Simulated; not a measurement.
# NdO2Rh, PBE: a self-consistent calculation at fixed positions

Program: an electronic-structure code (development build), plane waves with its own PAW datasets. The cell is a known structure type with other elements put in, then strained and with its atoms displaced. It was generated, and needn't be a real material.

## Input

Lengths are in Å, energies in eV and positions fractional. Keys for the starting density, mixing and convergence are left out.

```yaml
crystal:
  lattice:
    - [3.263982, 0.023534, 0.06137]
    - [-1.61161, 2.772261, 0.011863]
    - [0.088974, -1.773908, 5.438369]
  atoms:
    - { symbol: Nd, position: [0.018061, 0.996356, 0.000102] }
    - { symbol: O, position: [0.258766, 0.48985, 0.693179] }
    - { symbol: O, position: [0.77354, 0.527493, 0.310636] }
    - { symbol: Rh, position: [0.511818, 0.003077, 0.502988] }
kpoints:
  mp_grid: { grid: [6, 7, 4], shift: [0.0, 0.0, 0.0] }
magnetization:
  spin_polarized: false
scf:
  occupations: { method: gaussian, width: 0.0474 }
  lower_state_search: "off"
hamiltonian:
  pseudopotentials: { kind: paw }
  xc: pbe
basis:
  ecutwfc: 420
```

## Result

- Free energy: -14867.1123 eV per cell, -3716.7781 eV per atom (its zero depends on the PAW datasets)
- Energy extrapolated to zero smearing: -14867.1003 eV per cell
- Valence electrons: 43
- k-points at the start of the run: 86
- Spin: not polarised

Electrons near each atom are the smooth valence density's integral over a sphere (radii in Å: Nd 1.40, O 0.95, Rh 1.40). The spheres may overlap, only waves up to 11 Å⁻¹ are summed, and the values aren't ionic charges.

| Atom | Electrons |
|---|---|
| Nd 1 | 11.78 |
| O 2 | 5.67 |
| O 3 | 5.66 |
| Rh 4 | 16.44 |

Long-wave Fourier components of the smooth valence density, as its integral over the cell times exp(-iG·r), in electrons:

| h k l | d, Å | Re | Im |
|---|---|---|---|
| 0 0 1 | 5.462 | -7.68 | 0.31 |
| 1 0 0 | 2.812 | -3.71 | 0.03 |
| 1 -1 0 | 2.750 | -3.58 | -0.28 |
| 0 0 2 | 2.731 | 9.49 | -0.23 |
| 0 1 -1 | 2.730 | -2.10 | 0.06 |
| 1 -1 1 | 2.661 | 7.32 | -1.02 |
| 0 1 0 | 2.659 | 7.08 | 0.39 |
| 1 0 -1 | 2.638 | 7.32 | -0.46 |
| 1 0 1 | 2.383 | 19.7 | -2.07 |
| 1 -1 -1 | 2.292 | 18.8 | -1.09 |
| 0 1 -2 | 2.271 | 18.0 | 0.07 |
| 0 1 1 | 2.153 | -0.64 | 0.17 |
| 1 -1 2 | 2.146 | 0.32 | -0.11 |
| 1 0 -2 | 2.094 | 0.31 | -0.44 |

This state isn't known to be the ground state.
